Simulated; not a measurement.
# Li4Ag2Si2O8, a composed functional: a self-consistent calculation at fixed positions

Program: an electronic-structure code (development build), plane waves with its own PAW datasets. The cell is a known structure type with other elements put in, at an estimated volume. It was generated, and needn't be a real material.

## Input

Lengths are in Å, energies in eV and positions fractional. Keys for the starting density, mixing and convergence are left out.

```yaml
crystal:
  lattice:
    - [6.508473, 0.0, 0.0]
    - [0.0, 5.53364, 0.0]
    - [0.0, 0.0, 5.122099]
  atoms:
    - { symbol: Li, position: [0.7503, 0.8312, 0.995] }
    - { symbol: Li, position: [0.7497, 0.1688, 0.495] }
    - { symbol: Li, position: [0.2497, 0.8312, 0.995] }
    - { symbol: Li, position: [0.2503, 0.1688, 0.495] }
    - { symbol: Ag, position: [0.5, 0.33172, 0.9968] }
    - { symbol: Ag, position: [0.0, 0.66828, 0.4968] }
    - { symbol: Si, position: [0.0, 0.3209, 0.9851] }
    - { symbol: Si, position: [0.5, 0.6791, 0.4851] }
    - { symbol: O, position: [0.5, 0.6868, 0.1569] }
    - { symbol: O, position: [0.0, 0.3132, 0.6569] }
    - { symbol: O, position: [0.5, 0.3867, 0.5804] }
    - { symbol: O, position: [0.0, 0.6133, 0.0804] }
    - { symbol: O, position: [0.7887, 0.1799, 0.0979] }
    - { symbol: O, position: [0.7113, 0.8201, 0.5979] }
    - { symbol: O, position: [0.2113, 0.1799, 0.0979] }
    - { symbol: O, position: [0.2887, 0.8201, 0.5979] }
kpoints:
  mp_grid: { grid: [3, 3, 4], shift: [0.0, 0.5, 0.0] }
magnetization:
  spin_polarized: false
scf:
  occupations: { method: cold, width: 0.0187 }
  lower_state_search: "off"
hamiltonian:
  pseudopotentials: { kind: paw }
  xc: { exchange: r2scan, correlation: pbesol }
basis:
  ecutwfc: 500
```

## Result

- Free energy: -21899.7904 eV per cell, -1368.7369 eV per atom (its zero depends on the PAW datasets)
- Energy extrapolated to zero smearing: -21899.7901 eV per cell
- Valence electrons: 106
- k-points at the start of the run: 12
- Spin: not polarised

Electrons near each atom are the smooth valence density's integral over a sphere (radii in Å: Li 1.40, Ag 1.40, Si 1.40, O 0.95). The spheres may overlap, only waves up to 11 Å⁻¹ are summed, and the values aren't ionic charges.

| Atom | Electrons |
|---|---|
| Li 1 | 3.28 |
| Li 2 | 3.28 |
| Li 3 | 3.28 |
| Li 4 | 3.28 |
| Ag 5 | 18.13 |
| Ag 6 | 18.13 |
| Si 7 | 6.36 |
| Si 8 | 6.36 |
| O 9 | 5.82 |
| O 10 | 5.82 |
| O 11 | 5.79 |
| O 12 | 5.79 |
| O 13 | 5.82 |
| O 14 | 5.82 |
| O 15 | 5.82 |
| O 16 | 5.82 |

Long-wave Fourier components of the smooth valence density, as its integral over the cell times exp(-iG·r), in electrons:

| h k l | d, Å | Re | Im |
|---|---|---|---|
| 0 1 0 | 5.534 | -16.9 | 0.00 |
| 1 1 0 | 4.216 | 0.00 | 15.5 |
| 1 -1 0 | 4.216 | 0.00 | -15.5 |
| 1 0 1 | 4.025 | -18.8 | 0.48 |
| 1 0 -1 | 4.025 | -18.8 | -0.48 |
| 0 1 1 | 3.759 | 0.97 | -24.5 |
| 0 1 -1 | 3.759 | -0.97 | -24.5 |
| 1 1 1 | 3.255 | 9.42 | -0.58 |
| 1 1 -1 | 3.255 | 9.42 | 0.58 |
| 1 -1 1 | 3.255 | 9.42 | -0.58 |
| 1 -1 -1 | 3.255 | 9.42 | 0.58 |
| 2 0 0 | 3.254 | 23.0 | 0.00 |
| 2 1 0 | 2.805 | -32.5 | 0.00 |
| 2 -1 0 | 2.805 | -32.5 | 0.00 |

This state isn't known to be the ground state.
